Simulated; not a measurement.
# Ca8Au8Bi7, r2SCAN: a self-consistent calculation at fixed positions

Program: an electronic-structure code (development build), plane waves with its own PAW datasets. The cell is a crystal's, with a point defect. It was generated, and needn't be a real material.

## Input

Lengths are in Å, energies in eV and positions fractional. Keys for the starting density, mixing and convergence are left out.

```yaml
crystal:
  lattice:
    - [-7.029948, 3.730021, 3.722919]
    - [3.328353, -3.615032, 6.957607]
    - [6.692062, 6.944653, -0.160383]
  atoms:
    - { symbol: Ca, position: [0.009876, 0.011327, 0.99365] }
    - { symbol: Ca, position: [0.981821, 0.988619, 0.489934] }
    - { symbol: Ca, position: [0.012088, 0.472765, 0.764811] }
    - { symbol: Ca, position: [0.016426, 0.528801, 0.249065] }
    - { symbol: Ca, position: [0.510127, 0.736742, 0.128264] }
    - { symbol: Ca, position: [0.502371, 0.769446, 0.620343] }
    - { symbol: Ca, position: [0.519816, 0.26773, 0.38284] }
    - { symbol: Ca, position: [0.47789, 0.24078, 0.842598] }
    - { symbol: Au, position: [0.114195, 0.176951, 0.279722] }
    - { symbol: Au, position: [0.145127, 0.157863, 0.792714] }
    - { symbol: Au, position: [0.122529, 0.689435, 0.040106] }
    - { symbol: Au, position: [0.107142, 0.678584, 0.526505] }
    - { symbol: Au, position: [0.621801, 0.920756, 0.397465] }
    - { symbol: Au, position: [0.629309, 0.909461, 0.904772] }
    - { symbol: Au, position: [0.605058, 0.435297, 0.643734] }
    - { symbol: Au, position: [0.637005, 0.42986, 0.148877] }
    - { symbol: Bi, position: [0.232356, 0.343848, 0.559055] }
    - { symbol: Bi, position: [0.243077, 0.397793, 0.06566] }
    - { symbol: Bi, position: [0.230056, 0.862936, 0.326941] }
    - { symbol: Bi, position: [0.304088, 0.86111, 0.829494] }
    - { symbol: Bi, position: [0.756718, 0.133294, 0.193354] }
    - { symbol: Bi, position: [0.77583, 0.122286, 0.700467] }
    - { symbol: Bi, position: [0.765163, 0.622541, 0.43344] }
kpoints:
  mp_grid: { grid: [2, 2, 2], shift: [0.0, 0.0, 0.0] }
magnetization:
  spin_polarized: false
scf:
  occupations: { method: fermi_dirac, width: 0.027 }
  lower_state_search: "off"
hamiltonian:
  pseudopotentials: { kind: paw }
  xc: r2scan
basis:
  ecutwfc: 500
```

## Result

- Free energy: -206772.7131 eV per cell, -8990.1180 eV per atom (its zero depends on the PAW datasets)
- Energy extrapolated to zero smearing: -206772.7016 eV per cell
- Valence electrons: 337
- k-points at the start of the run: 8
- Spin: not polarised

Electrons near each atom are the smooth valence density's integral over a sphere (radii in Å: Ca 1.40, Au 1.40, Bi 1.40). The spheres may overlap, only waves up to 11 Å⁻¹ are summed, and the values aren't ionic charges.

| Atom | Electrons |
|---|---|
| Ca 1 | 8.43 |
| Ca 2 | 8.44 |
| Ca 3 | 8.37 |
| Ca 4 | 8.50 |
| Ca 5 | 8.42 |
| Ca 6 | 8.44 |
| Ca 7 | 8.40 |
| Ca 8 | 8.41 |
| Au 9 | 17.88 |
| Au 10 | 17.92 |
| Au 11 | 17.93 |
| Au 12 | 17.90 |
| Au 13 | 17.88 |
| Au 14 | 17.90 |
| Au 15 | 17.86 |
| Au 16 | 17.86 |
| Bi 17 | 12.89 |
| Bi 18 | 12.90 |
| Bi 19 | 12.90 |
| Bi 20 | 12.92 |
| Bi 21 | 12.86 |
| Bi 22 | 12.89 |
| Bi 23 | 12.89 |

Long-wave Fourier components of the smooth valence density, as the integral over the cell of the density times exp(-iG·r), in electrons:

| h k l | d, Å | Re | Im |
|---|---|---|---|
| 0 0 1 | 9.285 | -12.1 | -7.99 |
| 0 1 0 | 8.392 | 9.91 | -3.57 |
| 1 0 0 | 8.376 | 3.69 | -13.1 |
| 1 0 -1 | 7.256 | -10.6 | -4.72 |
| 0 1 -1 | 6.524 | -0.57 | -14.6 |
| 1 -1 0 | 6.487 | -4.63 | 11.3 |
| 0 1 1 | 5.966 | 15.0 | 3.53 |
| 1 -1 -1 | 5.697 | -3.92 | 12.2 |
| 1 0 1 | 5.529 | 7.20 | -22.3 |
| 1 1 0 | 5.493 | 6.62 | 3.86 |
| 1 1 -1 | 5.301 | 5.79 | 6.37 |
| 1 -1 1 | 5.005 | -15.4 | 14.8 |
| 0 0 2 | 4.643 | -6.36 | -0.08 |
| 1 0 -2 | 4.616 | -5.17 | -9.17 |

This state isn't known to be the ground state.
